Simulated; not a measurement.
# Si4Ag4Nd2RbZn4As3, PBE: a self-consistent calculation at fixed positions

Program: an electronic-structure code (development build), plane waves with its own PAW datasets. The cell is a stack of two films. It was generated, and needn't be a real material.

## Input

Lengths are in Å, energies in eV and positions fractional. Keys for the starting density, mixing and convergence are left out.

```yaml
crystal:
  lattice:
    - [4.23211, 0.006195, -0.002441]
    - [0.006195, 4.186271, 0.027133]
    - [-0.012754, 0.141776, 22.155192]
  atoms:
    - { symbol: Si, position: [0.399917, 0.194774, 0.21647] }
    - { symbol: Si, position: [0.807078, 0.737277, 0.466485] }
    - { symbol: Si, position: [0.292126, 0.25006, 0.102493] }
    - { symbol: Si, position: [0.821241, 0.791769, 0.338109] }
    - { symbol: Ag, position: [0.299382, 0.701229, 0.034221] }
    - { symbol: Ag, position: [0.854177, 0.217473, 0.278505] }
    - { symbol: Ag, position: [0.825244, 0.215523, 0.0325] }
    - { symbol: Ag, position: [0.347419, 0.750893, 0.276986] }
    - { symbol: Nd, position: [0.810512, 0.799153, 0.150856] }
    - { symbol: Nd, position: [0.268485, 0.232301, 0.407894] }
    - { symbol: Rb, position: [0.665838, 0.480391, 0.845489] }
    - { symbol: Zn, position: [0.630687, 0.927126, 0.679979] }
    - { symbol: Zn, position: [0.205533, 0.483462, 0.688635] }
    - { symbol: Zn, position: [0.683747, 0.955924, 0.53439] }
    - { symbol: Zn, position: [0.211103, 0.500448, 0.540266] }
    - { symbol: As, position: [0.139288, 0.909078, 0.739811] }
    - { symbol: As, position: [0.226977, 0.960971, 0.935167] }
    - { symbol: As, position: [0.668569, 0.464048, 0.614556] }
kpoints:
  mp_grid: { grid: [4, 4, 1], shift: [0.5, 0.0, 0.5] }
magnetization:
  spin_polarized: false
scf:
  occupations: { method: fermi_dirac }
  lower_state_search: "off"
hamiltonian:
  pseudopotentials: { kind: paw }
  xc: pbe
basis:
  ecutwfc: 420
```

## Result

- Free energy: -78674.9679 eV per cell, -4370.8316 eV per atom (its zero depends on the PAW datasets)
- Energy extrapolated to zero smearing: -78674.3056 eV per cell
- Valence electrons: 222
- k-points at the start of the run: 8
- Spin: not polarised

Electrons near each atom are the smooth valence density's integral over a sphere (radii in Å: Si 1.40, Ag 1.40, Nd 1.40, Rb 1.40, Zn 1.40, As 1.40). The spheres may overlap, only waves up to 11 Å⁻¹ are summed, and the values aren't ionic charges.

| Atom | Electrons |
|---|---|
| Si 1 | 3.61 |
| Si 2 | 3.84 |
| Si 3 | 3.42 |
| Si 4 | 3.55 |
| Ag 5 | 18.23 |
| Ag 6 | 18.44 |
| Ag 7 | 18.05 |
| Ag 8 | 18.38 |
| Nd 9 | 11.53 |
| Nd 10 | 11.46 |
| Rb 11 | 7.46 |
| Zn 12 | 11.41 |
| Zn 13 | 11.54 |
| Zn 14 | 11.65 |
| Zn 15 | 11.18 |
| As 16 | 14.34 |
| As 17 | 13.82 |
| As 18 | 14.20 |

Long-wave Fourier components of the smooth valence density, as its integral over the cell times exp(-iG·r), in electrons:

| h k l | d, Å | Re | Im |
|---|---|---|---|
| 0 0 1 | 22.154 | -1.28 | -8.82 |
| 0 0 2 | 11.077 | -1.04 | -28.4 |
| 0 0 3 | 7.385 | 45.7 | 11.6 |
| 0 0 4 | 5.538 | 36.6 | -18.7 |
| 0 0 5 | 4.431 | -23.8 | -20.2 |
| 1 0 0 | 4.232 | -0.30 | -9.80 |
| 0 1 0 | 4.186 | 9.85 | 11.7 |
| 1 0 -1 | 4.158 | 3.66 | -4.07 |
| 1 0 1 | 4.156 | 16.5 | -11.3 |
| 0 1 1 | 4.123 | 7.36 | 0.94 |
| 0 1 -1 | 4.104 | 22.0 | 12.7 |
| 1 0 -2 | 3.955 | -24.8 | -7.13 |
| 1 0 2 | 3.952 | 17.9 | 2.52 |
| 0 1 2 | 3.933 | 5.60 | 5.24 |

This state isn't known to be the ground state.
